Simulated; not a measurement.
# GeS4SrLi2, r2SCAN: a self-consistent calculation at fixed positions

Program: an electronic-structure code (development build), plane waves with its own PAW datasets. The cell matches entry 1550651 of the Crystallography Open Database, at 1.011 times its volume per atom.

## Input

Lengths are in Å, energies in eV and positions fractional. Keys for the starting density, mixing and convergence are left out.

```yaml
crystal:
  lattice:
    - [-3.283191, 3.283191, 3.889944]
    - [3.283191, -3.283191, 3.889944]
    - [3.283191, 3.283191, -3.889944]
  atoms:
    - { symbol: Ge, position: [0.5, 0.5, 0.0] }
    - { symbol: S, position: [0.14205, 0.53335, 0.0] }
    - { symbol: S, position: [0.46665, 0.46665, 0.6087] }
    - { symbol: S, position: [0.53335, 0.14205, 0.0] }
    - { symbol: S, position: [0.85795, 0.85795, 0.3913] }
    - { symbol: Sr, position: [0.0, 0.0, 0.0] }
    - { symbol: Li, position: [0.75, 0.25, 0.5] }
    - { symbol: Li, position: [0.25, 0.75, 0.5] }
kpoints:
  mp_grid: { grid: [4, 4, 4], shift: [0.5, 0.5, 0.5] }
magnetization:
  spin_polarized: false
scf:
  occupations: { method: fermi_dirac }
  lower_state_search: "off"
hamiltonian:
  pseudopotentials: { kind: paw }
  xc: r2scan
basis:
  ecutwfc: 500
```

## Result

- Free energy: -11903.0467 eV per cell, -1487.8808 eV per atom (its zero depends on the PAW datasets)
- Energy extrapolated to zero smearing: -11903.0467 eV per cell
- Valence electrons: 54
- k-points at the start of the run: 11
- Spin: not polarised

Electrons near each atom are the smooth valence density's integral over a sphere (radii in Å: Ge 1.40, S 1.32, Sr 1.40, Li 1.40). The spheres may overlap, only waves up to 11 Å⁻¹ are summed, and the values aren't ionic charges.

| Atom | Electrons |
|---|---|
| Ge 1 | 13.43 |
| S 2 | 5.42 |
| S 3 | 5.42 |
| S 4 | 5.42 |
| S 5 | 5.42 |
| Sr 6 | 7.95 |
| Li 7 | 2.80 |
| Li 8 | 2.80 |

Long-wave Fourier components of the smooth valence density, as its integral over the cell times exp(-iG·r), in electrons:

| h k l | d, Å | Re | Im |
|---|---|---|---|
| 0 1 0 | 5.018 | -7.92 | 0.00 |
| 0 1 -1 | 5.018 | -7.92 | 0.00 |
| 1 0 0 | 5.018 | -7.92 | 0.00 |
| 1 0 -1 | 5.018 | -7.92 | 0.00 |
| 0 0 1 | 4.643 | 15.7 | 0.00 |
| 1 -1 0 | 4.643 | 15.7 | 0.00 |
| 1 1 -1 | 3.890 | 5.69 | 0.00 |
| 1 -1 1 | 3.283 | 9.36 | 0.00 |
| 1 -1 -1 | 3.283 | 9.36 | 0.00 |
| 0 2 -1 | 2.982 | 17.3 | -8.45 |
| 1 1 0 | 2.982 | 17.3 | 8.45 |
| 1 1 -2 | 2.982 | 17.3 | 8.45 |
| 2 0 -1 | 2.982 | 17.3 | -8.45 |
| 0 1 1 | 2.747 | -3.71 | -4.69 |

This state isn't known to be the ground state.
